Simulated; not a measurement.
# AgBiS2, PBE: a self-consistent calculation at fixed positions

Program: an electronic-structure code (development build), plane waves with its own PAW datasets. The cell is a known structure type with other elements put in, at an estimated volume. It was generated, and needn't be a real material.

## Input

Lengths are in Å, energies in eV and positions fractional. Keys for the starting density, mixing and convergence are left out.

```yaml
crystal:
  lattice:
    - [1.214892, -3.912576, 0.0]
    - [0.0, 2.144898, -3.490508]
    - [5.692836, 3.912576, 0.0]
  atoms:
    - { symbol: Ag, position: [0.0, 0.0, 0.0] }
    - { symbol: Bi, position: [0.5, 0.5, 0.5] }
    - { symbol: S, position: [0.26, 0.74, 0.78] }
    - { symbol: S, position: [0.74, 0.26, 0.22] }
kpoints:
  mp_grid: { grid: [5, 5, 3], shift: [0.5, 0.5, 0.0] }
magnetization:
  spin_polarized: false
scf:
  occupations: { method: fermi_dirac }
  lower_state_search: "off"
hamiltonian:
  pseudopotentials: { kind: paw }
  xc: pbe
basis:
  ecutwfc: 420
```

## Result

- Free energy: -21791.9826 eV per cell, -5447.9956 eV per atom (its zero depends on the PAW datasets)
- Energy extrapolated to zero smearing: -21791.9815 eV per cell
- Valence electrons: 46
- k-points at the start of the run: 24
- Spin: not polarised

Electrons near each atom are the smooth valence density's integral over a sphere (radii in Å: Ag 1.40, Bi 1.40, S 1.32). The spheres may overlap, only waves up to 11 Å⁻¹ are summed, and the values aren't ionic charges.

| Atom | Electrons |
|---|---|
| Ag 1 | 17.91 |
| Bi 2 | 12.54 |
| S 3 | 5.18 |
| S 4 | 5.18 |

Long-wave Fourier components of the smooth valence density, as the integral over the cell of the density times exp(-iG·r), in electrons:

| h k l | d, Å | Re | Im |
|---|---|---|---|
| 0 0 1 | 6.490 | 6.49 | 0.00 |
| 0 1 0 | 3.490 | 4.50 | 0.00 |
| 1 0 0 | 3.490 | 4.50 | 0.00 |
| 1 -1 -1 | 3.490 | 4.50 | 0.00 |
| 0 1 1 | 3.333 | 16.1 | 0.00 |
| 1 0 -1 | 3.333 | 16.1 | 0.00 |
| 1 -1 0 | 3.333 | 16.1 | 0.00 |
| 0 0 2 | 3.245 | 16.2 | 0.00 |
| 0 1 -1 | 2.867 | 24.3 | 0.00 |
| 1 0 1 | 2.867 | 24.3 | 0.00 |
| 1 -1 -2 | 2.867 | 24.3 | 0.00 |
| 0 1 2 | 2.623 | 3.50 | 0.00 |
| 1 0 -2 | 2.623 | 3.50 | 0.00 |
| 1 -1 1 | 2.623 | 3.49 | 0.00 |

This state isn't known to be the ground state.
